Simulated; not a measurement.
# W2Al2, r2SCAN with spin-orbit coupling: a self-consistent calculation at fixed positions

Program: an electronic-structure code (development build), plane waves with its own PAW datasets. The cell is a known structure type with other elements put in, at an estimated volume. It was generated, and needn't be a real material.

## Input

Lengths are in Å, energies in eV and positions fractional. Keys for the starting density, mixing and convergence are left out.

```yaml
crystal:
  lattice:
    - [3.228936, 5.592678, 0.0]
    - [-1.614468, 2.796339, 0.0]
    - [0.0, 0.0, 3.156202]
  atoms:
    - { symbol: W, position: [0.0, 0.0, 0.0], spin: 1, spin_axis: [0.0, 0.0, 1.0] }
    - { symbol: W, position: [0.5, 0.0, 0.0], spin: 1, spin_axis: [0.0, 0.0, 1.0] }
    - { symbol: Al, position: [0.333335, 0.66666, 0.5] }
    - { symbol: Al, position: [0.833335, 0.66666, 0.5] }
kpoints:
  mp_grid: { grid: [3, 6, 6], shift: [0.5, 0.0, 0.0] }
magnetization:
  noncollinear: true
  spin_orbit: true
scf:
  occupations: { method: fermi_dirac }
hamiltonian:
  pseudopotentials: { kind: paw_fr }
  xc: r2scan
basis:
  ecutwfc: 500
```

## Result

- Free energy: -21822.3073 eV per cell, -5455.5768 eV per atom (its zero depends on the PAW datasets)
- Energy extrapolated to zero smearing: -21822.2545 eV per cell
- Valence electrons: 34
- k-points at the start of the run: 48
- Spin: spinor wavefunctions, with every site's spin moment under 0.01 μB

Electrons near each atom are the smooth valence density's integral over a sphere (radii in Å: W 1.40, Al 1.40). The spheres may overlap, only waves up to 11 Å⁻¹ are summed, and the values aren't ionic charges.

| Atom | Electrons |
|---|---|
| W 1 | 12.81 |
| W 2 | 12.81 |
| Al 3 | 3.23 |
| Al 4 | 3.23 |

Long-wave Fourier components of the smooth valence density, as its integral over the cell times exp(-iG·r), in electrons:

| h k l | d, Å | Re | Im |
|---|---|---|---|
| 0 0 1 | 3.156 | 14.1 | 0.00 |
| 2 0 0 | 2.796 | 13.2 | 0.68 |
| 0 1 0 | 2.796 | 13.2 | 0.68 |
| 2 1 0 | 2.796 | 13.2 | -0.68 |
| 2 0 1 | 2.093 | 8.33 | 0.19 |
| 2 0 -1 | 2.093 | 8.33 | 0.19 |
| 0 1 1 | 2.093 | 8.31 | 0.19 |
| 0 1 -1 | 2.093 | 8.31 | 0.19 |
| 2 1 1 | 2.093 | 8.31 | -0.19 |
| 2 1 -1 | 2.093 | 8.31 | -0.19 |
| 2 -1 0 | 1.615 | 4.50 | 0.00 |
| 4 1 0 | 1.615 | 4.50 | 0.00 |
| 2 2 0 | 1.615 | 4.51 | 0.00 |
| 0 0 2 | 1.578 | 3.82 | 0.00 |

This state isn't known to be the ground state.
